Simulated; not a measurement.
# Ce2B4Ru4, r2SCAN +U: a self-consistent calculation at fixed positions

Program: an electronic-structure code (development build), plane waves with its own PAW datasets. The cell is strained, with displaced atoms. It was generated, and needn't be a real material.

## Input

Lengths are in Å, energies in eV and positions fractional. Keys for the starting density, mixing and convergence are left out.

```yaml
crystal:
  lattice:
    - [-3.401179, 4.416687, -0.049322]
    - [3.375886, -0.072711, 4.909798]
    - [3.267317, 4.320826, 0.00455]
  atoms:
    - { symbol: Ce, position: [0.265301, 0.49901, 0.266247] }
    - { symbol: B, position: [0.56649, 0.529196, 0.530827] }
    - { symbol: B, position: [0.912623, 0.499034, 0.954166] }
    - { symbol: B, position: [0.332615, 0.034188, 0.292442] }
    - { symbol: B, position: [0.690507, 0.049461, 0.667937] }
    - { symbol: Ce, position: [0.005482, 0.993079, 0.00759] }
    - { symbol: Ru, position: [0.899992, 0.780759, 0.604693] }
    - { symbol: Ru, position: [0.623842, 0.231832, 0.870054] }
    - { symbol: Ru, position: [0.367821, 0.723736, 0.652111] }
    - { symbol: Ru, position: [0.617057, 0.262394, 0.375225] }
kpoints:
  mp_grid: { grid: [4, 4, 4], shift: [0.0, 0.0, 0.5] }
magnetization:
  spin_polarized: true
scf:
  occupations: { method: gaussian, width: 0.023 }
hamiltonian:
  pseudopotentials: { kind: paw }
  xc: r2scan
  hubbard:
    projectors: all-electron-ortho-atomic
    sites:
      - { species: Ce, l: f, u_eff: 6.2 }
      - { species: Ru, l: d, u_eff: 2.95 }
basis:
  ecutwfc: 500
```

## Result

- Free energy: -37359.5010 eV per cell, -3735.9501 eV per atom (its zero depends on the PAW datasets)
- Energy extrapolated to zero smearing: -37359.5003 eV per cell
- Valence electrons: 100
- k-points at the start of the run: 32
- Spin: collinear
- Total spin moment of the cell: about 2.2 μB

Electrons near each atom are the smooth valence density's integral over a sphere (radii in Å: Ce 1.40, B 1.15, Ru 1.40). The spheres may overlap, only waves up to 11 Å⁻¹ are summed, and the values aren't ionic charges. The spin moments are the program's own, from other spheres that don't overlap.

| Atom | Electrons | Spin moment, μB |
|---|---|---|
| Ce 1 | 9.43 | 0.96 |
| B 2 | 3.21 | 0.00 |
| B 3 | 3.17 | 0.00 |
| B 4 | 3.32 | 0.00 |
| B 5 | 3.58 | 0.00 |
| Ce 6 | 9.40 | 0.98 |
| Ru 7 | 15.65 | 0.00 |
| Ru 8 | 16.00 | 0.01 |
| Ru 9 | 15.68 | 0.00 |
| Ru 10 | 16.12 | 0.01 |

Long-wave Fourier components of the smooth valence density, as its integral over the cell times exp(-iG·r), in electrons:

| h k l | d, Å | Re | Im |
|---|---|---|---|
| 0 1 0 | 4.882 | 0.71 | -0.76 |
| 1 -1 0 | 4.748 | -9.70 | -11.9 |
| 1 0 0 | 4.672 | -12.0 | 9.93 |
| 0 1 1 | 4.620 | -9.85 | -9.01 |
| 0 0 1 | 4.593 | -12.7 | 11.4 |
| 1 0 1 | 4.367 | 0.32 | -0.01 |
| 1 -1 -1 | 3.333 | 0.06 | 4.06 |
| 1 -1 1 | 3.271 | -1.13 | -2.62 |
| 1 1 1 | 3.239 | 1.15 | -0.62 |
| 1 -2 0 | 2.808 | 18.0 | -20.6 |
| 1 -2 -1 | 2.774 | 6.51 | 1.04 |
| 0 2 1 | 2.771 | 17.8 | -18.1 |
| 1 1 0 | 2.761 | 19.2 | 19.5 |
| 0 1 -1 | 2.754 | 16.5 | -15.8 |

This state isn't known to be the ground state. An open f shell has many self-consistent states, and a run often ends in a higher one.
